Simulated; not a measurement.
# Rb4Cl12Mn2Ir6Mo2, r2SCAN: a self-consistent calculation at fixed positions

Program: an electronic-structure code (development build), plane waves with its own PAW datasets. The cell is a stack of two films. It was generated, and needn't be a real material.

## Input

Lengths are in Å, energies in eV and positions fractional. Keys for the starting density, mixing and convergence are left out.

```yaml
crystal:
  lattice:
    - [6.394391, 0.031804, -0.023853]
    - [3.169651, -5.543326, 0.010893]
    - [-0.071207, -0.078661, 19.056715]
  atoms:
    - { symbol: Rb, position: [0.78686, 0.958302, 0.277535] }
    - { symbol: Rb, position: [0.147612, 0.269692, 0.665512] }
    - { symbol: Rb, position: [0.117723, 0.270438, 0.100553] }
    - { symbol: Rb, position: [0.502553, 0.60674, 0.469079] }
    - { symbol: Cl, position: [0.790036, 0.45816, 0.283638] }
    - { symbol: Cl, position: [0.107893, 0.757189, 0.662371] }
    - { symbol: Cl, position: [0.33119, 0.908683, 0.277467] }
    - { symbol: Cl, position: [0.61608, 0.286721, 0.658934] }
    - { symbol: Cl, position: [0.134863, 0.766987, 0.105323] }
    - { symbol: Cl, position: [0.453601, 0.103032, 0.484951] }
    - { symbol: Cl, position: [0.61915, 0.284904, 0.10064] }
    - { symbol: Cl, position: [0.955677, 0.634874, 0.490228] }
    - { symbol: Cl, position: [0.64008, 0.75943, 0.102239] }
    - { symbol: Cl, position: [0.950109, 0.078221, 0.488377] }
    - { symbol: Cl, position: [0.333947, 0.445229, 0.285181] }
    - { symbol: Cl, position: [0.654594, 0.79107, 0.662959] }
    - { symbol: Mn, position: [0.474685, 0.618187, 0.195983] }
    - { symbol: Mn, position: [0.823047, 0.912824, 0.576105] }
    - { symbol: Ir, position: [0.187791, 0.028464, 0.840655] }
    - { symbol: Ir, position: [0.995157, 0.367152, 0.934517] }
    - { symbol: Ir, position: [0.197389, 0.51026, 0.842955] }
    - { symbol: Ir, position: [0.506986, 0.334618, 0.937757] }
    - { symbol: Ir, position: [0.683084, 0.989797, 0.844825] }
    - { symbol: Ir, position: [0.53731, 0.843851, 0.938272] }
    - { symbol: Mo, position: [0.693084, 0.528835, 0.837274] }
    - { symbol: Mo, position: [0.013718, 0.839005, 0.929793] }
kpoints:
  mp_grid: { grid: [3, 3, 1], shift: [0.5, 0.0, 0.5] }
magnetization:
  spin_polarized: false
scf:
  occupations: { method: fermi_dirac, width: 0.119 }
  lower_state_search: "off"
hamiltonian:
  pseudopotentials: { kind: paw }
  xc: r2scan
basis:
  ecutwfc: 500
```

## Result

- Free energy: -115556.5294 eV per cell, -4444.4819 eV per atom (its zero depends on the PAW datasets)
- Energy extrapolated to zero smearing: -115555.8281 eV per cell
- Valence electrons: 280
- k-points at the start of the run: 5
- Spin: not polarised

Electrons near each atom are the smooth valence density's integral over a sphere (radii in Å: Rb 1.40, Cl 1.28, Mn 1.40, Ir 1.40, Mo 1.40). The spheres may overlap, only waves up to 11 Å⁻¹ are summed, and the values aren't ionic charges.

| Atom | Electrons |
|---|---|
| Rb 1 | 7.47 |
| Rb 2 | 7.48 |
| Rb 3 | 7.49 |
| Rb 4 | 7.47 |
| Cl 5 | 6.20 |
| Cl 6 | 6.22 |
| Cl 7 | 6.23 |
| Cl 8 | 6.17 |
| Cl 9 | 6.18 |
| Cl 10 | 6.15 |
| Cl 11 | 6.17 |
| Cl 12 | 6.21 |
| Cl 13 | 6.18 |
| Cl 14 | 6.20 |
| Cl 15 | 6.19 |
| Cl 16 | 6.22 |
| Mn 17 | 14.19 |
| Mn 18 | 14.38 |
| Ir 19 | 15.72 |
| Ir 20 | 15.82 |
| Ir 21 | 15.85 |
| Ir 22 | 15.70 |
| Ir 23 | 15.93 |
| Ir 24 | 15.81 |
| Mo 25 | 12.28 |
| Mo 26 | 12.42 |

Long-wave Fourier components of the smooth valence density, as its integral over the cell times exp(-iG·r), in electrons:

| h k l | d, Å | Re | Im |
|---|---|---|---|
| 0 0 1 | 19.056 | 58.6 | 47.0 |
| 0 0 2 | 9.528 | 10.7 | 44.4 |
| 0 0 3 | 6.352 | -43.2 | 73.8 |
| 1 0 0 | 5.567 | -11.5 | 13.0 |
| 0 1 0 | 5.559 | 0.86 | 17.3 |
| 1 1 0 | 5.519 | -2.12 | 9.43 |
| 1 0 -1 | 5.359 | -6.11 | -30.8 |
| 0 1 1 | 5.348 | -7.92 | 9.26 |
| 1 0 1 | 5.328 | -13.5 | 6.93 |
| 0 1 -1 | 5.325 | -21.6 | -21.9 |
| 1 1 -1 | 5.305 | 12.6 | 6.40 |
| 1 1 1 | 5.298 | -19.1 | -35.5 |
| 1 0 -2 | 4.829 | 3.62 | 13.4 |
| 0 1 2 | 4.819 | 18.2 | -6.53 |

This state isn't known to be the ground state.
